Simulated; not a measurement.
# Gd2Mg4, PBE: a self-consistent calculation at fixed positions

Program: an electronic-structure code (development build), plane waves with its own PAW datasets. The cell is disordered. It was generated, and needn't be a real material.

## Input

Lengths are in Å, energies in eV and positions fractional. Keys for the starting density, mixing and convergence are left out.

```yaml
crystal:
  lattice:
    - [4.662727, 0.521283, 0.192762]
    - [-1.142179, 7.081758, -0.618216]
    - [-1.067455, 0.774318, 4.578219]
  atoms:
    - { symbol: Gd, position: [0.300002, 0.184838, 0.319273] }
    - { symbol: Gd, position: [0.123059, 0.506577, 0.718032] }
    - { symbol: Mg, position: [0.576363, 0.985787, 0.903508] }
    - { symbol: Mg, position: [0.696337, 0.519733, 0.143516] }
    - { symbol: Mg, position: [0.153289, 0.783433, 0.165276] }
    - { symbol: Mg, position: [0.706067, 0.819983, 0.457011] }
kpoints:
  mp_grid: { grid: [4, 3, 4], shift: [0.5, 0.0, 0.5] }
magnetization:
  spin_polarized: false
scf:
  occupations: { method: fermi_dirac }
  lower_state_search: "off"
hamiltonian:
  pseudopotentials: { kind: paw }
  xc: pbe
basis:
  ecutwfc: 420
```

## Result

- Free energy: -26343.5618 eV per cell, -4390.5936 eV per atom (its zero depends on the PAW datasets)
- Energy extrapolated to zero smearing: -26342.6526 eV per cell
- Valence electrons: 76
- k-points at the start of the run: 24
- Spin: not polarised

Electrons near each atom are the smooth valence density's integral over a sphere (radii in Å: Gd 1.40, Mg 1.40). The spheres may overlap, only waves up to 11 Å⁻¹ are summed, and the values aren't ionic charges.

| Atom | Electrons |
|---|---|
| Gd 1 | 15.87 |
| Gd 2 | 15.91 |
| Mg 3 | 9.00 |
| Mg 4 | 9.05 |
| Mg 5 | 9.13 |
| Mg 6 | 9.11 |

Long-wave Fourier components of the smooth valence density, as its integral over the cell times exp(-iG·r), in electrons:

| h k l | d, Å | Re | Im |
|---|---|---|---|
| 0 1 0 | 7.150 | -3.76 | 5.32 |
| 0 0 1 | 4.673 | -0.38 | -10.3 |
| 1 0 0 | 4.629 | -2.10 | -9.90 |
| 0 1 1 | 4.116 | -2.67 | -5.93 |
| 1 -1 0 | 3.947 | -2.61 | -3.41 |
| 1 1 0 | 3.827 | -27.2 | 7.58 |
| 0 1 -1 | 3.734 | 1.52 | 11.2 |
| 1 0 -1 | 3.589 | -1.14 | -3.14 |
| 0 2 0 | 3.575 | 6.93 | -1.28 |
| 1 -1 -1 | 3.356 | 12.2 | 12.7 |
| 1 1 -1 | 3.077 | 24.5 | 3.25 |
| 1 0 1 | 3.053 | -4.66 | 8.74 |
| 0 2 1 | 2.997 | 7.75 | 21.6 |
| 1 -2 0 | 2.877 | 8.05 | 8.63 |

This state isn't known to be the ground state.
